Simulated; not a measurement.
# KO2La, a composed functional: a self-consistent calculation at fixed positions

Program: an electronic-structure code (development build), plane waves with its own PAW datasets. The cell is a known structure type with other elements put in, then strained and with its atoms displaced. It was generated, and needn't be a real material.

## Input

Lengths are in Å, energies in eV and positions fractional. Keys for the starting density, mixing and convergence are left out.

```yaml
crystal:
  lattice:
    - [1.894509, 3.367139, -0.046995]
    - [-1.784962, 3.303892, -0.005866]
    - [-0.106759, -2.275797, 6.392174]
  atoms:
    - { symbol: K, position: [0.022005, 0.992162, 0.020922] }
    - { symbol: O, position: [0.234631, 0.196028, 0.668324] }
    - { symbol: O, position: [0.77142, 0.728273, 0.325941] }
    - { symbol: La, position: [0.488435, 0.508978, 0.506849] }
kpoints:
  mp_grid: { grid: [6, 6, 3], shift: [0.5, 0.0, 0.5] }
magnetization:
  spin_polarized: false
scf:
  occupations: { method: fermi_dirac, width: 0.0465 }
  lower_state_search: "off"
hamiltonian:
  pseudopotentials: { kind: paw }
  xc:
    exchange: { pbe: { weight: 1.0, kappa: 0.568, mu: 0.1065 } }
    correlation: lda
basis:
  ecutwfc: 420
```

## Result

- Free energy: -8859.2511 eV per cell, -2214.8128 eV per atom (its zero depends on the PAW datasets)
- Energy extrapolated to zero smearing: -8859.2511 eV per cell
- Valence electrons: 32
- k-points at the start of the run: 54
- Spin: not polarised

Electrons near each atom are the smooth valence density's integral over a sphere (radii in Å: K 1.40, O 0.95, La 1.40). The spheres may overlap, only waves up to 11 Å⁻¹ are summed, and the values aren't ionic charges.

| Atom | Electrons |
|---|---|
| K 1 | 7.85 |
| O 2 | 5.65 |
| O 3 | 5.63 |
| La 4 | 8.35 |

Long-wave Fourier components of the smooth valence density, as the integral over the cell of the density times exp(-iG·r), in electrons:

| h k l | d, Å | Re | Im |
|---|---|---|---|
| 0 0 1 | 6.373 | -6.51 | -0.75 |
| 1 1 -1 | 3.293 | 3.42 | 0.48 |
| 1 0 0 | 3.205 | 1.89 | -1.08 |
| 0 0 2 | 3.186 | 4.33 | -1.96 |
| 0 1 0 | 3.139 | 1.83 | 0.74 |
| 1 1 0 | 3.133 | 0.57 | -2.41 |
| 1 0 -1 | 3.117 | 0.76 | 0.79 |
| 0 1 -1 | 3.003 | 0.78 | -1.01 |
| 1 1 -2 | 2.755 | 14.3 | 2.31 |
| 1 0 1 | 2.663 | 14.6 | -1.11 |
| 0 1 1 | 2.659 | 14.5 | 1.10 |
| 1 0 -2 | 2.517 | 7.33 | -0.28 |
| 1 1 1 | 2.494 | 6.16 | 0.38 |
| 0 1 -2 | 2.429 | 6.93 | 2.33 |

This state isn't known to be the ground state.
